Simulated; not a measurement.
# CaMgC2O6, a composed functional: a self-consistent calculation at fixed positions

Program: an electronic-structure code (development build), plane waves with its own PAW datasets. The cell is a slab in vacuum. It was generated, and needn't be a real material.

## Input

Lengths are in Å, energies in eV and positions fractional. Keys for the starting density, mixing and convergence are left out.

```yaml
crystal:
  lattice:
    - [4.841368, 0.0, 0.0]
    - [2.392447, -5.628441, 0.0]
    - [0.0, 0.0, 14.866854]
  atoms:
    - { symbol: Ca, position: [0.32331, 0.161171, 0.229431] }
    - { symbol: Mg, position: [0.6519, 0.557373, 0.098997] }
    - { symbol: C, position: [0.005628, 0.83827, 0.168911] }
    - { symbol: C, position: [0.294608, 0.274725, 0.02944] }
    - { symbol: O, position: [0.231511, 0.8442, 0.158014] }
    - { symbol: O, position: [0.847345, 0.911475, 0.24288] }
    - { symbol: O, position: [0.852278, 0.785189, 0.0928] }
    - { symbol: O, position: [0.031126, 0.291795, 0.035201] }
    - { symbol: O, position: [0.793512, 0.423179, 0.223439] }
    - { symbol: O, position: [0.411339, 0.331166, 0.095975] }
kpoints:
  mp_grid: { grid: [4, 3, 1], shift: [0.5, 0.0, 0.0] }
magnetization:
  spin_polarized: false
scf:
  occupations: { method: gaussian, width: 0.0404 }
  lower_state_search: "off"
hamiltonian:
  pseudopotentials: { kind: paw }
  xc: { exchange: r2scan, correlation: pbe }
basis:
  ecutwfc: 500
```

## Result

- Free energy: -7660.4484 eV per cell, -766.0448 eV per atom (its zero depends on the PAW datasets)
- Energy extrapolated to zero smearing: -7660.4448 eV per cell
- Valence electrons: 64
- k-points at the start of the run: 6
- Spin: not polarised

Electrons near each atom are the smooth valence density's integral over a sphere (radii in Å: Ca 1.40, Mg 1.40, C 1.06, O 0.95). The spheres may overlap, only waves up to 11 Å⁻¹ are summed, and the values aren't ionic charges.

| Atom | Electrons |
|---|---|
| Ca 1 | 8.32 |
| Mg 2 | 9.30 |
| C 3 | 6.12 |
| C 4 | 5.27 |
| O 5 | 6.29 |
| O 6 | 5.92 |
| O 7 | 5.80 |
| O 8 | 5.95 |
| O 9 | 5.48 |
| O 10 | 6.00 |

Long-wave Fourier components of the smooth valence density, as its integral over the cell times exp(-iG·r), in electrons:

| h k l | d, Å | Re | Im |
|---|---|---|---|
| 0 0 1 | 14.867 | 35.1 | -44.1 |
| 0 0 2 | 7.433 | -8.24 | -36.1 |
| 0 1 0 | 5.628 | -2.69 | -3.79 |
| 0 1 1 | 5.264 | -6.54 | -4.54 |
| 0 1 -1 | 5.264 | -7.35 | -0.71 |
| 0 0 3 | 4.956 | -12.6 | -6.92 |
| 0 1 2 | 4.487 | -6.12 | 1.92 |
| 0 1 -2 | 4.487 | -14.0 | -9.02 |
| 1 0 0 | 4.456 | 3.50 | 2.58 |
| 1 1 0 | 4.439 | -5.99 | -2.71 |
| 1 0 1 | 4.268 | 4.15 | -1.54 |
| 1 0 -1 | 4.268 | -1.71 | 2.22 |
| 1 1 1 | 4.254 | -4.52 | -0.79 |
| 1 1 -1 | 4.254 | -2.86 | -4.91 |

This state isn't known to be the ground state.
